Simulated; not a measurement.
# Mn2Ge2Ca2, r2SCAN with spin-orbit coupling: a self-consistent calculation at fixed positions

Program: an electronic-structure code (development build), plane waves with its own PAW datasets. The cell is a known structure type with other elements put in, at an estimated volume. It was generated, and needn't be a real material.

## Input

Lengths are in Å, energies in eV and positions fractional. Keys for the starting density, mixing and convergence are left out.

```yaml
crystal:
  lattice:
    - [4.321513, 0.0, 0.0]
    - [0.0, 4.321513, 0.0]
    - [0.0, 0.0, 7.234968]
  atoms:
    - { symbol: Mn, position: [0.0, 0.0, 0.0] }
    - { symbol: Mn, position: [0.5, 0.5, 0.0] }
    - { symbol: Ge, position: [0.0, 0.5, 0.737] }
    - { symbol: Ge, position: [0.5, 0.0, 0.263] }
    - { symbol: Ca, position: [0.0, 0.5, 0.168] }
    - { symbol: Ca, position: [0.5, 0.0, 0.832] }
kpoints:
  mp_grid: { grid: [4, 4, 3], shift: [0.0, 0.0, 0.0] }
magnetization:
  noncollinear: true
  spin_orbit: true
scf:
  occupations: { method: gaussian, width: 0.1645 }
hamiltonian:
  pseudopotentials: { kind: paw_fr }
  xc: r2scan
basis:
  ecutwfc: 500
```

## Result

- Free energy: -20041.7423 eV per cell, -3340.2904 eV per atom (its zero depends on the PAW datasets)
- Energy extrapolated to zero smearing: -20041.6582 eV per cell
- Valence electrons: 78
- k-points at the start of the run: 12
- Spin: spinor wavefunctions, with every site's spin moment under 0.01 μB

Electrons near each atom are the smooth valence density's integral over a sphere (radii in Å: Mn 1.40, Ge 1.40, Ca 1.40). The spheres may overlap, only waves up to 11 Å⁻¹ are summed, and the values aren't ionic charges.

| Atom | Electrons |
|---|---|
| Mn 1 | 14.53 |
| Mn 2 | 14.53 |
| Ge 3 | 12.74 |
| Ge 4 | 12.74 |
| Ca 5 | 8.94 |
| Ca 6 | 8.94 |

Long-wave Fourier components of the smooth valence density, as its integral over the cell times exp(-iG·r), in electrons:

| h k l | d, Å | Re | Im |
|---|---|---|---|
| 0 0 1 | 7.235 | 34.6 | 0.00 |
| 0 1 1 | 3.710 | 0.00 | -10.1 |
| 0 1 -1 | 3.710 | 0.00 | 10.1 |
| 1 0 1 | 3.710 | 0.00 | 10.1 |
| 1 0 -1 | 3.710 | 0.00 | -10.1 |
| 0 0 2 | 3.618 | -4.43 | 0.00 |
| 1 1 0 | 3.056 | -9.74 | 0.00 |
| 1 -1 0 | 3.056 | -9.74 | 0.00 |
| 1 1 1 | 2.815 | 16.2 | 0.00 |
| 1 1 -1 | 2.815 | 16.2 | 0.00 |
| 1 -1 1 | 2.815 | 16.2 | 0.00 |
| 1 -1 -1 | 2.815 | 16.2 | 0.00 |
| 0 1 2 | 2.774 | 0.00 | 12.1 |
| 0 1 -2 | 2.774 | 0.00 | -12.1 |

A later search on this cell and these settings reached a state 532 meV per atom lower, so the state above isn't the ground state.
